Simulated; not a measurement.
# In2S2, PBE: a self-consistent calculation at fixed positions

Program: an electronic-structure code (development build), plane waves with its own PAW datasets. The cell is a slab in vacuum. It was generated, and needn't be a real material.

## Input

Lengths are in Å, energies in eV and positions fractional. Keys for the starting density, mixing and convergence are left out.

```yaml
crystal:
  lattice:
    - [3.975236, 0.0, 0.0]
    - [1.941571, 3.524039, 0.0]
    - [0.0, 0.0, 22.06556006]
  atoms:
    - { symbol: In, position: [0.207996, 0.30193, 0.45386905] }
    - { symbol: In, position: [0.542627, 0.638042, 0.61478431] }
    - { symbol: S, position: [0.595322, 0.591315, 0.38521569] }
    - { symbol: S, position: [0.877247, 0.917055, 0.53593064] }
kpoints:
  mp_grid: { grid: [5, 5, 1], shift: [0.5, 0.0, 0.0] }
magnetization:
  spin_polarized: false
scf:
  occupations: { method: fermi_dirac }
  lower_state_search: "off"
hamiltonian:
  pseudopotentials: { kind: paw }
  xc: pbe
efield:
  axis: 3
  dipole_correction: true
  amplitude: -0.008
basis:
  ecutwfc: 420
```

## Result

- Free energy: -13000.9536 eV per cell, -3250.2384 eV per atom (its zero depends on the PAW datasets)
- Energy extrapolated to zero smearing: -13000.9527 eV per cell
- Valence electrons: 38
- k-points at the start of the run: 13
- Spin: not polarised

Electrons near each atom are the smooth valence density's integral over a sphere (radii in Å: In 1.40, S 1.32). The spheres may overlap, only waves up to 11 Å⁻¹ are summed, and the values aren't ionic charges.

| Atom | Electrons |
|---|---|
| In 1 | 11.19 |
| In 2 | 11.28 |
| S 3 | 5.08 |
| S 4 | 5.22 |

Long-wave Fourier components of the smooth valence density, as its integral over the cell times exp(-iG·r), in electrons:

| h k l | d, Å | Re | Im |
|---|---|---|---|
| 0 0 1 | 22.066 | -32.1 | 2.19 |
| 0 0 2 | 11.033 | 17.7 | -2.32 |
| 0 0 3 | 7.355 | -2.12 | -0.28 |
| 0 0 4 | 5.516 | -7.72 | 4.55 |
| 0 0 5 | 4.413 | 9.44 | -8.45 |
| 0 0 6 | 3.678 | -5.36 | 10.1 |
| 0 1 0 | 3.524 | -8.13 | 1.97 |
| 1 0 0 | 3.482 | -6.32 | -1.69 |
| 0 1 1 | 3.480 | 0.20 | -0.61 |
| 0 1 -1 | 3.480 | 11.7 | 0.27 |
| 1 1 0 | 3.443 | -2.60 | -6.91 |
| 1 0 1 | 3.439 | 0.65 | -1.28 |
| 1 0 -1 | 3.439 | 6.82 | 6.16 |
| 1 1 1 | 3.402 | 6.02 | 8.46 |

This state isn't known to be the ground state.
